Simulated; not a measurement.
# Au3Cd3Pr3, PBE: a self-consistent calculation at fixed positions

Program: an electronic-structure code (development build), plane waves with its own PAW datasets. The cell is a known structure type with other elements put in, at an estimated volume. It was generated, and needn't be a real material.

## Input

Lengths are in Å, energies in eV and positions fractional. Keys for the starting density, mixing and convergence are left out.

```yaml
crystal:
  lattice:
    - [7.876338, 0.0, 0.0]
    - [-3.938169, 6.821113, 0.0]
    - [0.0, 0.0, 4.141708]
  atoms:
    - { symbol: Au, position: [0.3333, 0.6667, 0.0] }
    - { symbol: Au, position: [0.6667, 0.3333, 0.0] }
    - { symbol: Cd, position: [0.25, 0.0, 0.0] }
    - { symbol: Cd, position: [0.75, 0.75, 0.0] }
    - { symbol: Cd, position: [0.0, 0.25, 0.0] }
    - { symbol: Au, position: [0.0, 0.0, 0.5] }
    - { symbol: Pr, position: [0.59, 0.0, 0.5] }
    - { symbol: Pr, position: [0.41, 0.41, 0.5] }
    - { symbol: Pr, position: [0.0, 0.59, 0.5] }
kpoints:
  mp_grid: { grid: [3, 3, 4], shift: [0.0, 0.0, 0.5] }
magnetization:
  spin_polarized: false
scf:
  occupations: { method: fermi_dirac }
  lower_state_search: "off"
hamiltonian:
  pseudopotentials: { kind: paw }
  xc: pbe
basis:
  ecutwfc: 420
```

## Result

- Free energy: -85018.9703 eV per cell, -9446.5523 eV per atom (its zero depends on the PAW datasets)
- Energy extrapolated to zero smearing: -85018.2445 eV per cell
- Valence electrons: 156
- k-points at the start of the run: 8
- Spin: not polarised

Electrons near each atom are the smooth valence density's integral over a sphere (radii in Å: Au 1.40, Cd 1.40, Pr 1.40). The spheres may overlap, only waves up to 11 Å⁻¹ are summed, and the values aren't ionic charges.

| Atom | Electrons |
|---|---|
| Au 1 | 17.88 |
| Au 2 | 17.88 |
| Cd 3 | 18.79 |
| Cd 4 | 18.79 |
| Cd 5 | 18.79 |
| Au 6 | 17.89 |
| Pr 7 | 10.37 |
| Pr 8 | 10.37 |
| Pr 9 | 10.37 |

Long-wave Fourier components of the smooth valence density, as its integral over the cell times exp(-iG·r), in electrons:

| h k l | d, Å | Re | Im |
|---|---|---|---|
| 1 0 0 | 6.821 | 10.9 | 0.00 |
| 0 1 0 | 6.821 | 10.9 | 0.00 |
| 1 -1 0 | 6.821 | 10.9 | 0.00 |
| 0 0 1 | 4.142 | 38.6 | 0.00 |
| 1 1 0 | 3.938 | 17.3 | -16.3 |
| 2 -1 0 | 3.938 | 17.3 | 16.3 |
| 1 -2 0 | 3.938 | 17.3 | -16.3 |
| 0 1 1 | 3.540 | -7.10 | 0.00 |
| 0 1 -1 | 3.540 | -7.10 | 0.00 |
| 1 0 1 | 3.540 | -7.10 | 0.00 |
| 1 0 -1 | 3.540 | -7.10 | 0.00 |
| 1 -1 1 | 3.540 | -7.11 | 0.00 |
| 1 -1 -1 | 3.540 | -7.11 | 0.00 |
| 2 0 0 | 3.411 | -2.44 | 0.00 |

This state isn't known to be the ground state.
